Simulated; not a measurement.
# Ni2CuO4, r2SCAN +U: a self-consistent calculation at fixed positions

Program: an electronic-structure code (development build), plane waves with its own PAW datasets. The cell is a known structure type with other elements put in, then strained and with its atoms displaced. It was generated, and needn't be a real material.

## Input

Lengths are in Å, energies in eV and positions fractional. Keys for the starting density, mixing and convergence are left out.

```yaml
crystal:
  lattice:
    - [0.03728, 3.42712, 0.070835]
    - [3.437281, 0.03728, 0.061578]
    - [1.642259, 1.622893, -5.101897]
  atoms:
    - { symbol: Ni, position: [0.339169, 0.337838, 0.304592], spin: 2.0 }
    - { symbol: Ni, position: [0.638481, 0.650509, 0.708513], spin: 2.0 }
    - { symbol: Cu, position: [0.000194, 0.033232, 0.993214], spin: 1.0 }
    - { symbol: O, position: [0.502439, 0.00541, 0.990999], spin: 0.0 }
    - { symbol: O, position: [0.020584, 0.491367, 0.976346], spin: 0.0 }
    - { symbol: O, position: [0.758291, 0.262838, 0.499768], spin: 0.0 }
    - { symbol: O, position: [0.253833, 0.746216, 0.480239], spin: 0.0 }
kpoints:
  mp_grid: { grid: [6, 6, 4], shift: [0.5, 0.0, 0.5] }
magnetization:
  spin_polarized: true
scf:
  occupations: { method: fermi_dirac, width: 0.1096 }
hamiltonian:
  pseudopotentials: { kind: paw }
  xc: r2scan
  hubbard:
    projectors: all-electron-ortho-atomic
    sites:
      - { species: Cu, l: d, u_eff: 2.64 }
      - { species: Ni, l: d, u_eff: 5.04 }
basis:
  ecutwfc: 500
```

## Result

- Free energy: -20584.1498 eV per cell, -2940.5928 eV per atom (its zero depends on the PAW datasets)
- Energy extrapolated to zero smearing: -20584.0997 eV per cell
- Valence electrons: 79
- k-points at the start of the run: 72
- Spin: collinear
- Total spin moment of the cell: about 2.7 μB

Electrons near each atom are the smooth valence density's integral over a sphere (radii in Å: Ni 1.38, Cu 1.40, O 0.95). The spheres may overlap, only waves up to 11 Å⁻¹ are summed, and the values aren't ionic charges. The spin moments are the program's own, from other spheres that don't overlap.

| Atom | Electrons | Spin moment, μB |
|---|---|---|
| Ni 1 | 17.79 | 1.59 |
| Ni 2 | 17.58 | 1.66 |
| Cu 3 | 21.36 | 0.04 |
| O 4 | 5.90 | -0.01 |
| O 5 | 6.01 | 0.06 |
| O 6 | 5.68 | -0.39 |
| O 7 | 5.68 | -0.42 |

Long-wave Fourier components of the smooth valence density, as its integral over the cell times exp(-iG·r), in electrons:

| h k l | d, Å | Re | Im |
|---|---|---|---|
| 0 0 1 | 5.162 | 7.43 | 1.56 |
| 0 1 0 | 3.295 | -1.35 | -4.06 |
| 1 0 0 | 3.291 | -1.40 | -1.70 |
| 0 1 1 | 3.225 | -1.62 | -3.20 |
| 1 0 1 | 3.211 | -2.40 | 0.00 |
| 0 0 2 | 2.581 | 8.57 | 5.44 |
| 1 0 -1 | 2.479 | 36.1 | 1.17 |
| 0 1 -1 | 2.476 | 35.7 | -1.40 |
| 1 1 1 | 2.450 | 21.6 | -0.88 |
| 1 -1 0 | 2.401 | 21.3 | 4.18 |
| 0 1 2 | 2.389 | 33.7 | -3.74 |
| 1 0 2 | 2.379 | 36.0 | 1.14 |
| 1 1 0 | 2.262 | 4.18 | -3.48 |
| 1 -1 -1 | 2.180 | 6.24 | 2.35 |

This state isn't known to be the ground state.
